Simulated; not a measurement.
# MnCl2, PBE0: a self-consistent calculation at fixed positions

Program: an electronic-structure code (development build), plane waves with its own PAW datasets. The cell is a known structure type with other elements put in, at an estimated volume. It was generated, and needn't be a real material.

## Input

Lengths are in Å, energies in eV and positions fractional. Keys for the starting density, mixing and convergence are left out.

```yaml
crystal:
  lattice:
    - [0.0, 3.34593029, 0.0]
    - [3.50047451, -1.67296514, 0.0]
    - [0.18674182, 1.67296514, -5.855869]
  atoms:
    - { symbol: Mn, position: [0.0, 0.0, 0.0], spin: 4.5 }
    - { symbol: Cl, position: [0.5048, 0.7802, 0.7706], spin: 0.0 }
    - { symbol: Cl, position: [0.4952, 0.2198, 0.2294], spin: 0.0 }
kpoints:
  mp_grid: { grid: [4, 3, 2], shift: [0, 0, 0] }
magnetization:
  spin_polarized: true
scf:
  occupations: { method: fermi_dirac, width: 0.0115 }
hamiltonian:
  pseudopotentials: { kind: paw }
  xc: pbe0
basis:
  ecutwfc: 420
```

## Result

The hybrid ran on the mesh above. Its free energy and density were then corrected to a 6×5×3 mesh, by adding the change that a PBE run showed between the two meshes.

- Free energy: -6062.9938 eV per cell, -2020.9979 eV per atom (its zero depends on the PAW datasets)
- Valence electrons: 29
- k-points at the start of the run: 14
- Spin: collinear
- Total spin moment of the cell: about 5.0 μB

Electrons near each atom are the smooth valence density's integral over a sphere (radii in Å: Mn 1.40, Cl 1.28). The spheres may overlap, only waves up to 11 Å⁻¹ are summed, and the values aren't ionic charges. The spin moments are the program's own, from other spheres that don't overlap.

| Atom | Electrons | Spin moment, μB |
|---|---|---|
| Mn 1 | 14.28 | 4.27 |
| Cl 2 | 6.37 | 0.10 |
| Cl 3 | 6.37 | 0.10 |

Long-wave Fourier components of the smooth valence density, as the integral over the cell of the density times exp(-iG·r), in electrons:

| h k l | d, Å | Re | Im |
|---|---|---|---|
| 0 0 1 | 5.856 | 14.7 | 0.00 |
| 0 1 0 | 3.499 | 12.8 | 0.00 |
| 0 1 1 | 3.046 | 3.57 | 0.00 |
| 0 1 -1 | 2.962 | 17.2 | 0.00 |
| 1 0 1 | 2.933 | 9.00 | 0.00 |
| 1 -1 0 | 2.933 | 9.00 | 0.00 |
| 0 0 2 | 2.928 | 3.67 | 0.00 |
| 1 0 0 | 2.913 | 3.34 | 0.00 |
| 1 -1 1 | 2.913 | 3.34 | 0.00 |
| 1 0 2 | 2.404 | 13.4 | 0.00 |
| 1 -1 -1 | 2.404 | 13.4 | 0.00 |
| 1 0 -1 | 2.372 | 8.31 | 0.00 |
| 1 -1 2 | 2.372 | 8.31 | 0.00 |
| 0 1 2 | 2.281 | 6.55 | 0.00 |

This state isn't known to be the ground state. The atoms' spin moments are those before the correction to the finer mesh.
